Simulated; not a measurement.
# Ga4N4, PBE: a self-consistent calculation at fixed positions

Program: an electronic-structure code (development build), plane waves with its own PAW datasets. The cell is strained, with displaced atoms. It was generated, and needn't be a real material.

## Input

Lengths are in Å, energies in eV and positions fractional. Keys for the starting density, mixing and convergence are left out.

```yaml
crystal:
  lattice:
    - [4.951397, 2.8652, -0.000668]
    - [-1.655124, 2.873268, 0.006276]
    - [3.297606, 0.004504, 5.381127]
  atoms:
    - { symbol: Ga, position: [0.03683, 0.313622, 0.598257] }
    - { symbol: Ga, position: [0.51981, 0.71828, 0.629999] }
    - { symbol: Ga, position: [0.125183, 0.573547, 0.08878] }
    - { symbol: Ga, position: [0.653559, 0.020611, 0.063471] }
    - { symbol: "N", position: [0.362984, 0.995337, 0.941957] }
    - { symbol: "N", position: [0.867963, 0.510547, 0.961278] }
    - { symbol: "N", position: [0.430935, 0.281331, 0.494742] }
    - { symbol: "N", position: [0.929141, 0.769173, 0.508996] }
kpoints:
  mp_grid: { grid: [4, 6, 4], shift: [0.0, 0.0, 0.0] }
magnetization:
  spin_polarized: false
scf:
  occupations: { method: gaussian, width: 0.0431 }
  lower_state_search: "off"
hamiltonian:
  pseudopotentials: { kind: paw }
  xc: pbe
basis:
  ecutwfc: 420
```

## Result

- Free energy: -16668.8051 eV per cell, -2083.6006 eV per atom (its zero depends on the PAW datasets)
- Energy extrapolated to zero smearing: -16668.8051 eV per cell
- Valence electrons: 72
- k-points at the start of the run: 52
- Spin: not polarised

Electrons near each atom are the smooth valence density's integral over a sphere (radii in Å: Ga 1.40, N 1.02). The spheres may overlap, only waves up to 11 Å⁻¹ are summed, and the values aren't ionic charges.

| Atom | Electrons |
|---|---|
| Ga 1 | 12.78 |
| Ga 2 | 13.39 |
| Ga 3 | 12.25 |
| Ga 4 | 12.32 |
| N 5 | 5.01 |
| N 6 | 4.98 |
| N 7 | 4.97 |
| N 8 | 4.86 |

Long-wave Fourier components of the smooth valence density, as its integral over the cell times exp(-iG·r), in electrons:

| h k l | d, Å | Re | Im |
|---|---|---|---|
| 0 0 1 | 5.385 | 2.46 | 7.19 |
| 1 0 0 | 5.053 | 1.33 | 0.02 |
| 1 0 1 | 5.052 | -0.05 | -0.51 |
| 0 1 0 | 3.172 | -4.84 | 3.87 |
| 0 1 -1 | 3.166 | 6.13 | 5.55 |
| 1 0 -1 | 3.041 | -0.25 | 5.11 |
| 1 0 2 | 3.040 | 2.58 | -0.47 |
| 1 1 0 | 2.871 | -17.8 | 1.84 |
| 1 -1 1 | 2.866 | -26.7 | 2.83 |
| 2 0 1 | 2.860 | -26.2 | 2.63 |
| 0 0 2 | 2.692 | 23.4 | -26.7 |
| 1 1 1 | 2.537 | 13.7 | 13.7 |
| 1 -1 0 | 2.534 | -12.6 | 15.2 |
| 1 1 -1 | 2.530 | -22.3 | 15.2 |

This state isn't known to be the ground state.
